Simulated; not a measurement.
# CaPb3, ωPBEh: a self-consistent calculation at fixed positions

Program: an electronic-structure code (development build), plane waves with its own PAW datasets. The cell is a known structure type with other elements put in, at an estimated volume. It was generated, and needn't be a real material.

## Input

Lengths are in Å, energies in eV and positions fractional. Keys for the starting density, mixing and convergence are left out.

```yaml
crystal:
  lattice:
    - [4.852634, 0.0, 0.0]
    - [0.0, 4.852634, 0.0]
    - [0.0, 0.0, 4.852634]
  atoms:
    - { symbol: Ca, position: [0.0, 0.0, 0.0] }
    - { symbol: Pb, position: [0.0, 0.5, 0.5] }
    - { symbol: Pb, position: [0.5, 0.0, 0.5] }
    - { symbol: Pb, position: [0.5, 0.5, 0.0] }
kpoints:
  mp_grid: { grid: [2, 2, 2], shift: [0, 0, 0] }
magnetization:
  spin_polarized: false
scf:
  occupations: { method: fermi_dirac }
hamiltonian:
  pseudopotentials: { kind: paw }
  xc: wpbeh
basis:
  ecutwfc: 420
```

## Result

The hybrid ran on the mesh above. Its free energy and density were then corrected to a 4×4×4 mesh, by adding the change that a PBE run showed between the two meshes.

- Free energy: -37513.0563 eV per cell, -9378.2641 eV per atom (its zero depends on the PAW datasets)
- Valence electrons: 52
- k-points at the start of the run: 4
- Spin: not polarised

Electrons near each atom are the smooth valence density's integral over a sphere (radii in Å: Ca 1.40, Pb 1.40). The spheres may overlap, only waves up to 11 Å⁻¹ are summed, and the values aren't ionic charges.

| Atom | Electrons |
|---|---|
| Ca 1 | 8.41 |
| Pb 2 | 12.03 |
| Pb 3 | 12.03 |
| Pb 4 | 12.03 |

Long-wave Fourier components of the smooth valence density, as its integral over the cell times exp(-iG·r), in electrons:

| h k l | d, Å | Re | Im |
|---|---|---|---|
| 0 0 1 | 4.853 | -3.14 | 0.00 |
| 0 1 0 | 4.853 | -3.14 | 0.00 |
| 1 0 0 | 4.853 | -3.14 | 0.00 |
| 0 1 1 | 3.431 | -2.39 | 0.00 |
| 0 1 -1 | 3.431 | -2.39 | 0.00 |
| 1 0 1 | 3.431 | -2.39 | 0.00 |
| 1 0 -1 | 3.431 | -2.39 | 0.00 |
| 1 1 0 | 3.431 | -2.39 | 0.00 |
| 1 -1 0 | 3.431 | -2.39 | 0.00 |
| 1 1 1 | 2.802 | 26.0 | 0.00 |
| 1 1 -1 | 2.802 | 26.0 | 0.00 |
| 1 -1 1 | 2.802 | 26.0 | 0.00 |
| 1 -1 -1 | 2.802 | 26.0 | 0.00 |
| 0 0 2 | 2.426 | 21.8 | 0.00 |

This state isn't known to be the ground state.
